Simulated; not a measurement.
# Y2Si4Pt4, a composed functional: a self-consistent calculation at fixed positions

Program: an electronic-structure code (development build), plane waves with its own PAW datasets. The cell is disordered. It was generated, and needn't be a real material.

## Input

Lengths are in Å, energies in eV and positions fractional. Keys for the starting density, mixing and convergence are left out.

```yaml
crystal:
  lattice:
    - [5.816321, 0.032257, -0.084889]
    - [0.3941, 5.48367, -0.149717]
    - [0.201222, 0.39734, 5.565999]
  atoms:
    - { symbol: "Y", position: [0.852245, 0.633432, 0.32618] }
    - { symbol: "Y", position: [0.366455, 0.400058, 0.361364] }
    - { symbol: Si, position: [0.884592, 0.861026, 0.749692] }
    - { symbol: Si, position: [0.016748, 0.228303, 0.639651] }
    - { symbol: Si, position: [0.775182, 0.129583, 0.35649] }
    - { symbol: Si, position: [0.648842, 0.209922, 0.786137] }
    - { symbol: Pt, position: [0.538132, 0.645727, 0.767115] }
    - { symbol: Pt, position: [0.067977, 0.077252, 0.050451] }
    - { symbol: Pt, position: [0.138573, 0.522982, 0.907723] }
    - { symbol: Pt, position: [0.49525, 0.95572, 0.108547] }
kpoints:
  mp_grid: { grid: [3, 4, 3], shift: [0.0, 0.5, 0.0] }
magnetization:
  spin_polarized: false
scf:
  occupations: { method: fermi_dirac }
  lower_state_search: "off"
hamiltonian:
  pseudopotentials: { kind: paw }
  xc: { exchange: { rpbe: 0.88, pbe: 0.12 }, correlation: pbe }
basis:
  ecutwfc: 420
```

## Result

- Free energy: -60405.6644 eV per cell, -6040.5664 eV per atom (its zero depends on the PAW datasets)
- Energy extrapolated to zero smearing: -60405.5759 eV per cell
- Valence electrons: 110
- k-points at the start of the run: 18
- Spin: not polarised

Electrons near each atom are the smooth valence density's integral over a sphere (radii in Å: Y 1.40, Si 1.40, Pt 1.40). The spheres may overlap, only waves up to 11 Å⁻¹ are summed, and the values aren't ionic charges.

| Atom | Electrons |
|---|---|
| Y 1 | 9.12 |
| Y 2 | 9.07 |
| Si 3 | 4.05 |
| Si 4 | 4.13 |
| Si 5 | 3.95 |
| Si 6 | 3.78 |
| Pt 7 | 17.18 |
| Pt 8 | 17.28 |
| Pt 9 | 17.21 |
| Pt 10 | 17.22 |

Long-wave Fourier components of the smooth valence density, as its integral over the cell times exp(-iG·r), in electrons:

| h k l | d, Å | Re | Im |
|---|---|---|---|
| 1 0 0 | 5.798 | -3.37 | -7.90 |
| 0 0 1 | 5.577 | 28.7 | 0.56 |
| 0 1 0 | 5.478 | -4.00 | 7.45 |
| 1 1 0 | 4.144 | -9.76 | -6.71 |
| 1 0 1 | 4.057 | 6.79 | -16.1 |
| 0 1 1 | 3.999 | 4.92 | -16.3 |
| 1 0 -1 | 3.983 | 6.08 | -11.7 |
| 1 -1 0 | 3.838 | 8.11 | 17.9 |
| 0 1 -1 | 3.823 | 22.6 | 19.2 |
| 1 1 1 | 3.404 | -1.55 | 3.83 |
| 1 1 -1 | 3.254 | -8.14 | -17.8 |
| 1 -1 -1 | 3.190 | 4.80 | 6.75 |
| 1 -1 1 | 3.133 | -20.5 | 13.5 |
| 2 0 0 | 2.899 | 22.8 | -12.5 |

This state isn't known to be the ground state.
